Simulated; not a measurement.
# O7Sc2Si2, r2SCAN: a self-consistent calculation at fixed positions

Program: an electronic-structure code (development build), plane waves with its own PAW datasets. The cell is a slab in vacuum. It was generated, and needn't be a real material.

## Input

Lengths are in Å, energies in eV and positions fractional. Keys for the starting density, mixing and convergence are left out.

```yaml
crystal:
  lattice:
    - [5.428195, 0.0, 0.0]
    - [-1.436844, 5.283456, 0.0]
    - [0.0, 0.0, 20.82909694]
  atoms:
    - { symbol: O, position: [0.530157, 0.207897, 0.58710404] }
    - { symbol: O, position: [0.990635, 0.668539, 0.46188606] }
    - { symbol: O, position: [0.66275, 0.968403, 0.45738481] }
    - { symbol: O, position: [0.224542, 0.526685, 0.59191702] }
    - { symbol: O, position: [0.084594, 0.06872, 0.52261683] }
    - { symbol: O, position: [0.445834, 0.445551, 0.47358849] }
    - { symbol: O, position: [0.722893, 0.747325, 0.57212231] }
    - { symbol: Sc, position: [0.306805, 0.719691, 0.41085938] }
    - { symbol: Sc, position: [0.73331, 0.306756, 0.40808298] }
    - { symbol: Si, position: [0.313084, 0.348214, 0.54582551] }
    - { symbol: Si, position: [0.842431, 0.837244, 0.49938155] }
kpoints:
  mp_grid: { grid: [4, 4, 1], shift: [0.5, 0.5, 0.0] }
magnetization:
  spin_polarized: false
scf:
  occupations: { method: fermi_dirac }
  lower_state_search: "off"
hamiltonian:
  pseudopotentials: { kind: paw }
  xc: r2scan
efield:
  axis: 3
  dipole_correction: true
  amplitude: -0.27
basis:
  ecutwfc: 500
```

## Result

- Free energy: -9538.3813 eV per cell, -867.1256 eV per atom (its zero depends on the PAW datasets)
- Energy extrapolated to zero smearing: -9538.1638 eV per cell
- Valence electrons: 72
- k-points at the start of the run: 8
- Spin: not polarised

Electrons near each atom are the smooth valence density's integral over a sphere (radii in Å: O 0.95, Sc 1.40, Si 1.40). The spheres may overlap, only waves up to 11 Å⁻¹ are summed, and the values aren't ionic charges.

| Atom | Electrons |
|---|---|
| O 1 | 5.40 |
| O 2 | 5.90 |
| O 3 | 5.86 |
| O 4 | 5.65 |
| O 5 | 5.88 |
| O 6 | 5.76 |
| O 7 | 5.52 |
| Sc 8 | 9.48 |
| Sc 9 | 9.31 |
| Si 10 | 6.27 |
| Si 11 | 7.23 |

Long-wave Fourier components of the smooth valence density, as the integral over the cell of the density times exp(-iG·r), in electrons:

| h k l | d, Å | Re | Im |
|---|---|---|---|
| 0 0 1 | 20.829 | -64.5 | -4.39 |
| 0 0 2 | 10.415 | 45.1 | 7.06 |
| 0 0 3 | 6.943 | -20.7 | -7.64 |
| 0 1 0 | 5.284 | -6.38 | 3.28 |
| 1 0 0 | 5.238 | -6.73 | 1.54 |
| 0 0 4 | 5.207 | -1.17 | 6.97 |
| 0 1 1 | 5.121 | 6.66 | -2.67 |
| 0 1 -1 | 5.121 | 3.16 | -3.99 |
| 1 0 1 | 5.080 | 7.64 | -1.52 |
| 1 0 -1 | 5.080 | 3.05 | -1.65 |
| 0 1 2 | 4.712 | -4.42 | 2.07 |
| 0 1 -2 | 4.712 | 2.10 | 4.60 |
| 1 0 2 | 4.679 | -5.63 | 1.36 |
| 1 0 -2 | 4.679 | 2.16 | 1.84 |

This state isn't known to be the ground state.
